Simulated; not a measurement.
# Rh5B4Mo2, LDA with spin-orbit coupling: a self-consistent calculation at fixed positions

Program: an electronic-structure code (development build), plane waves with its own PAW datasets. The cell is a known structure type with other elements put in, at an estimated volume. It was generated, and needn't be a real material.

## Input

Lengths are in Å, energies in eV and positions fractional. Keys for the starting density, mixing and convergence are left out.

```yaml
crystal:
  lattice:
    - [-5.091854, 0.0, 0.0]
    - [2.545927, 0.0, 5.209137]
    - [2.545927, 4.595834, 0.0]
  atoms:
    - { symbol: Rh, position: [0.5, 0.0, 0.0] }
    - { symbol: B, position: [0.468, 0.26, 0.676] }
    - { symbol: B, position: [0.792, 0.26, 0.324] }
    - { symbol: B, position: [0.532, 0.74, 0.324] }
    - { symbol: B, position: [0.208, 0.74, 0.676] }
    - { symbol: Rh, position: [0.25, 0.5, 0.5] }
    - { symbol: Rh, position: [0.75, 0.5, 0.5] }
    - { symbol: Mo, position: [0.14271, 0.28542, 0.0] }
    - { symbol: Mo, position: [0.85729, 0.71458, 0.0] }
    - { symbol: Rh, position: [0.0, 0.0, 0.5] }
    - { symbol: Rh, position: [0.5, 0.0, 0.5] }
kpoints:
  mp_grid: { grid: [5, 4, 4], shift: [0.0, 0.0, 0.0] }
magnetization:
  noncollinear: true
  spin_orbit: true
scf:
  occupations: { method: fermi_dirac }
hamiltonian:
  pseudopotentials: { kind: paw_fr }
  xc: lda
basis:
  ecutwfc: 420
```

## Result

- Free energy: -41687.2580 eV per cell, -3789.7507 eV per atom (its zero depends on the PAW datasets)
- Energy extrapolated to zero smearing: -41687.1387 eV per cell
- Valence electrons: 125
- k-points at the start of the run: 42
- Spin: spinor wavefunctions, with every site's spin moment under 0.01 μB

Electrons near each atom are the smooth valence density's integral over a sphere (radii in Å: Rh 1.40, B 1.15, Mo 1.40). The spheres may overlap, only waves up to 11 Å⁻¹ are summed, and the values aren't ionic charges.

| Atom | Electrons |
|---|---|
| Rh 1 | 17.19 |
| B 2 | 3.74 |
| B 3 | 3.74 |
| B 4 | 3.74 |
| B 5 | 3.74 |
| Rh 6 | 17.49 |
| Rh 7 | 17.49 |
| Mo 8 | 12.39 |
| Mo 9 | 12.39 |
| Rh 10 | 17.32 |
| Rh 11 | 17.32 |

Long-wave Fourier components of the smooth valence density, as its integral over the cell times exp(-iG·r), in electrons:

| h k l | d, Å | Re | Im |
|---|---|---|---|
| 0 1 0 | 5.209 | 8.92 | 0.00 |
| 0 0 1 | 4.596 | -23.8 | 0.00 |
| 1 0 0 | 4.096 | -3.49 | 0.00 |
| 1 -1 0 | 4.096 | -3.49 | 0.00 |
| 1 0 -1 | 4.096 | -3.49 | 0.00 |
| 1 -1 -1 | 4.096 | -3.49 | 0.00 |
| 0 1 1 | 3.446 | 8.22 | 0.00 |
| 0 1 -1 | 3.446 | 8.22 | 0.00 |
| 1 1 0 | 2.739 | -20.2 | 0.00 |
| 1 -2 0 | 2.739 | -20.2 | 0.00 |
| 1 1 -1 | 2.739 | -20.2 | 0.00 |
| 1 -2 -1 | 2.739 | -20.2 | 0.00 |
| 0 2 0 | 2.605 | 30.9 | 0.00 |
| 2 -1 -1 | 2.546 | -10.7 | 0.00 |

This state isn't known to be the ground state.
